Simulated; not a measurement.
# GeKGaH, PBE: a self-consistent calculation at fixed positions

Program: an electronic-structure code (development build), plane waves with its own PAW datasets. The cell is a known structure type with other elements put in, at an estimated volume. It was generated, and needn't be a real material.

## Input

Lengths are in Å, energies in eV and positions fractional. Keys for the starting density, mixing and convergence are left out.

```yaml
crystal:
  lattice:
    - [2.144826, 3.714947, 0.0]
    - [-2.144826, 3.714947, 0.0]
    - [0.0, 0.0, 5.135924]
  atoms:
    - { symbol: Ge, position: [0.3333, 0.3334, 0.4437] }
    - { symbol: K, position: [0.0, 0.0, 0.0] }
    - { symbol: Ga, position: [0.6667, 0.6666, 0.5432] }
    - { symbol: H, position: [0.6667, 0.6666, 0.873] }
kpoints:
  mp_grid: { grid: [5, 5, 4], shift: [0.0, 0.0, 0.5] }
magnetization:
  spin_polarized: false
scf:
  occupations: { method: fermi_dirac }
  lower_state_search: "off"
hamiltonian:
  pseudopotentials: { kind: paw }
  xc: pbe
basis:
  ecutwfc: 420
```

## Result

- Free energy: -9631.6870 eV per cell, -2407.9218 eV per atom (its zero depends on the PAW datasets)
- Energy extrapolated to zero smearing: -9631.6417 eV per cell
- Valence electrons: 37
- k-points at the start of the run: 30
- Spin: not polarised

Electrons near each atom are the smooth valence density's integral over a sphere (radii in Å: Ge 1.40, K 1.40, Ga 1.40, H 0.66). The spheres may overlap, only waves up to 11 Å⁻¹ are summed, and the values aren't ionic charges.

| Atom | Electrons |
|---|---|
| Ge 1 | 12.94 |
| K 2 | 7.90 |
| Ga 3 | 12.20 |
| H 4 | 0.65 |

Long-wave Fourier components of the smooth valence density, as its integral over the cell times exp(-iG·r), in electrons:

| h k l | d, Å | Re | Im |
|---|---|---|---|
| 0 0 1 | 5.136 | -14.5 | -0.55 |
| 0 1 0 | 3.715 | -4.91 | 0.08 |
| 1 1 0 | 3.715 | -4.90 | -0.08 |
| 1 0 0 | 3.715 | -4.90 | 0.08 |
| 0 1 1 | 3.010 | 8.26 | 0.92 |
| 0 1 -1 | 3.010 | 19.2 | 0.52 |
| 1 1 1 | 3.010 | 19.2 | -0.52 |
| 1 1 -1 | 3.010 | 8.25 | -0.92 |
| 1 0 1 | 3.010 | 8.25 | 0.92 |
| 1 0 -1 | 3.010 | 19.2 | 0.52 |
| 0 0 2 | 2.568 | 18.1 | 2.14 |
| 1 2 0 | 2.145 | 18.7 | 0.00 |
| 1 -1 0 | 2.145 | 18.7 | 0.00 |
| 2 1 0 | 2.145 | 18.7 | 0.00 |

This state isn't known to be the ground state.
